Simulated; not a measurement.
# InAg2Ce, PBE: a self-consistent calculation at fixed positions

Program: an electronic-structure code (development build), plane waves with its own PAW datasets. The cell matches entry 1509773 of the Crystallography Open Database, at 1.001 times its volume per atom.

## Input

Lengths are in Å, energies in eV and positions fractional. Keys for the starting density, mixing and convergence are left out.

```yaml
crystal:
  lattice:
    - [0.0, 3.554783, 3.554783]
    - [3.554783, 0.0, 3.554783]
    - [3.554783, 3.554783, 0.0]
  atoms:
    - { symbol: In, position: [0.5, 0.5, 0.5] }
    - { symbol: Ag, position: [0.25, 0.25, 0.25] }
    - { symbol: Ag, position: [0.75, 0.75, 0.75] }
    - { symbol: Ce, position: [0.0, 0.0, 0.0] }
kpoints:
  mp_grid: { grid: [5, 5, 5], shift: [0.0, 0.0, 0.0] }
magnetization:
  spin_polarized: false
scf:
  occupations: { method: fermi_dirac }
  lower_state_search: "off"
hamiltonian:
  pseudopotentials: { kind: paw }
  xc: pbe
basis:
  ecutwfc: 420
```

## Result

- Free energy: -27355.7413 eV per cell, -6838.9353 eV per atom (its zero depends on the PAW datasets)
- Energy extrapolated to zero smearing: -27355.6246 eV per cell
- Valence electrons: 63
- k-points at the start of the run: 10
- Spin: not polarised

Electrons near each atom are the smooth valence density's integral over a sphere (radii in Å: In 1.40, Ag 1.40, Ce 1.40). The spheres may overlap, only waves up to 11 Å⁻¹ are summed, and the values aren't ionic charges.

| Atom | Electrons |
|---|---|
| In 1 | 11.44 |
| Ag 2 | 18.11 |
| Ag 3 | 18.11 |
| Ce 4 | 9.34 |

Long-wave Fourier components of the smooth valence density, as its integral over the cell times exp(-iG·r), in electrons:

| h k l | d, Å | Re | Im |
|---|---|---|---|
| 1 1 1 | 4.105 | -2.58 | 0.00 |
| 0 0 1 | 4.105 | -2.58 | 0.00 |
| 0 1 0 | 4.105 | -2.58 | 0.00 |
| 1 0 0 | 4.105 | -2.58 | 0.00 |
| 0 1 1 | 3.555 | -13.7 | 0.00 |
| 1 0 1 | 3.555 | -13.7 | 0.00 |
| 1 1 0 | 3.555 | -13.7 | 0.00 |
| 0 1 -1 | 2.514 | 31.2 | 0.00 |
| 1 0 -1 | 2.514 | 31.2 | 0.00 |
| 1 1 2 | 2.514 | 31.2 | 0.00 |
| 1 2 1 | 2.514 | 31.2 | 0.00 |
| 1 -1 0 | 2.514 | 31.2 | 0.00 |
| 2 1 1 | 2.514 | 31.2 | 0.00 |
| 0 1 2 | 2.144 | -3.18 | 0.00 |

This state isn't known to be the ground state.
